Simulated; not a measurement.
# Ho2Ta2O8, PBE: a self-consistent calculation at fixed positions

Program: an electronic-structure code (development build), plane waves with its own PAW datasets. The cell matches entry 7707608 of the Crystallography Open Database, at 0.989 times its volume per atom.

## Input

Lengths are in Å, energies in eV and positions fractional. Keys for the starting density, mixing and convergence are left out.

```yaml
crystal:
  lattice:
    - [5.094863, 0.0, 0.0]
    - [0.0, 5.434514, 0.0]
    - [-0.595186, 0.0, 5.247992]
  atoms:
    - { symbol: Ho, position: [0.5, 0.73345, 0.25] }
    - { symbol: Ho, position: [0.5, 0.26655, 0.75] }
    - { symbol: Ta, position: [0.0, 0.1945, 0.25] }
    - { symbol: Ta, position: [0.0, 0.8055, 0.75] }
    - { symbol: O, position: [0.2491, 0.4171, 0.3987] }
    - { symbol: O, position: [0.7509, 0.4171, 0.1013] }
    - { symbol: O, position: [0.7509, 0.5829, 0.6013] }
    - { symbol: O, position: [0.2491, 0.5829, 0.8987] }
    - { symbol: O, position: [0.2316, 0.0617, 0.0041] }
    - { symbol: O, position: [0.7684, 0.0617, 0.4959] }
    - { symbol: O, position: [0.7684, 0.9383, 0.9959] }
    - { symbol: O, position: [0.2316, 0.9383, 0.5041] }
kpoints:
  mp_grid: { grid: [4, 4, 4], shift: [0.5, 0.5, 0.5] }
magnetization:
  spin_polarized: false
scf:
  occupations: { method: fermi_dirac }
  lower_state_search: "off"
hamiltonian:
  pseudopotentials: { kind: paw }
  xc: pbe
basis:
  ecutwfc: 420
```

## Result

- Free energy: -47054.2891 eV per cell, -3921.1908 eV per atom (its zero depends on the PAW datasets)
- Energy extrapolated to zero smearing: -47053.5491 eV per cell
- Valence electrons: 116
- k-points at the start of the run: 16
- Spin: not polarised

Electrons near each atom are the smooth valence density's integral over a sphere (radii in Å: Ho 1.40, Ta 1.40, O 0.95). The spheres may overlap, only waves up to 11 Å⁻¹ are summed, and the values aren't ionic charges.

| Atom | Electrons |
|---|---|
| Ho 1 | 18.98 |
| Ho 2 | 18.98 |
| Ta 3 | 12.04 |
| Ta 4 | 12.04 |
| O 5 | 5.79 |
| O 6 | 5.79 |
| O 7 | 5.79 |
| O 8 | 5.79 |
| O 9 | 5.78 |
| O 10 | 5.78 |
| O 11 | 5.78 |
| O 12 | 5.78 |

Long-wave Fourier components of the smooth valence density, as its integral over the cell times exp(-iG·r), in electrons:

| h k l | d, Å | Re | Im |
|---|---|---|---|
| 0 1 0 | 5.434 | 4.40 | 0.00 |
| 1 0 0 | 5.062 | -12.8 | 0.00 |
| 0 1 1 | 3.775 | 9.39 | 0.00 |
| 0 1 -1 | 3.775 | -9.39 | 0.00 |
| 1 1 0 | 3.704 | 10.6 | 0.00 |
| 1 -1 0 | 3.704 | 10.6 | 0.00 |
| 1 1 -1 | 3.151 | 41.0 | 0.00 |
| 1 -1 -1 | 3.151 | -41.0 | 0.00 |
| 1 1 1 | 2.915 | -37.7 | 0.00 |
| 1 -1 1 | 2.915 | 37.7 | 0.00 |
| 0 2 0 | 2.717 | -12.8 | 0.00 |
| 0 0 2 | 2.624 | -14.2 | 0.00 |
| 2 0 0 | 2.531 | 2.68 | 0.00 |
| 1 0 -2 | 2.445 | 0.89 | 0.00 |

This state isn't known to be the ground state.
